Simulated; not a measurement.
# GdRe5, HSE06: a self-consistent calculation at fixed positions

Program: an electronic-structure code (development build), plane waves with its own PAW datasets. The cell is a known structure type with other elements put in, at an estimated volume. It was generated, and needn't be a real material.

## Input

Lengths are in Å, energies in eV and positions fractional. Keys for the starting density, mixing and convergence are left out.

```yaml
crystal:
  lattice:
    - [2.648295, 4.586977, 0.0]
    - [-2.648295, 4.586977, 0.0]
    - [0.0, 0.0, 4.147339]
  atoms:
    - { symbol: Gd, position: [0.0, 0.0, 0.0] }
    - { symbol: Re, position: [0.5, 0.5, 0.5] }
    - { symbol: Re, position: [0.5, 0.0, 0.5] }
    - { symbol: Re, position: [0.0, 0.5, 0.5] }
    - { symbol: Re, position: [0.3333, 0.3334, 0.0] }
    - { symbol: Re, position: [0.6666, 0.6667, 0.0] }
kpoints:
  mp_grid: { grid: [2, 2, 3], shift: [0, 0, 0] }
magnetization:
  spin_polarized: false
scf:
  occupations: { method: gaussian, width: 0.0542 }
hamiltonian:
  pseudopotentials: { kind: paw }
  xc: hse06
basis:
  ecutwfc: 420
```

## Result

The hybrid ran on the mesh above. Its free energy and density were then corrected to a 4×4×4 mesh, by adding the change that a PBE run showed between the two meshes.

- Free energy: -63668.9927 eV per cell, -10611.4988 eV per atom (its zero depends on the PAW datasets)
- Valence electrons: 93
- Spin: not polarised

Electrons near each atom are the smooth valence density's integral over a sphere (radii in Å: Gd 1.40, Re 1.40). The spheres may overlap, only waves up to 11 Å⁻¹ are summed, and the values aren't ionic charges.

| Atom | Electrons |
|---|---|
| Gd 1 | 16.03 |
| Re 2 | 14.14 |
| Re 3 | 14.14 |
| Re 4 | 14.14 |
| Re 5 | 14.06 |
| Re 6 | 14.06 |

Long-wave Fourier components of the smooth valence density, as its integral over the cell times exp(-iG·r), in electrons:

| h k l | d, Å | Re | Im |
|---|---|---|---|
| 0 1 0 | 4.587 | -8.86 | 0.00 |
| 1 0 0 | 4.587 | -8.86 | 0.00 |
| 1 1 0 | 4.587 | -8.85 | 0.00 |
| 0 0 1 | 4.147 | 2.38 | 0.00 |
| 0 1 1 | 3.076 | 10.8 | 0.00 |
| 0 1 -1 | 3.076 | 10.8 | 0.00 |
| 1 0 1 | 3.076 | 10.8 | 0.00 |
| 1 0 -1 | 3.076 | 10.8 | 0.00 |
| 1 1 1 | 3.076 | 10.8 | 0.00 |
| 1 1 -1 | 3.076 | 10.8 | 0.00 |
| 1 -1 0 | 2.648 | 16.5 | 0.01 |
| 1 2 0 | 2.648 | 16.5 | 0.00 |
| 2 1 0 | 2.648 | 16.5 | 0.00 |
| 0 2 0 | 2.293 | 19.5 | 0.00 |

This state isn't known to be the ground state.
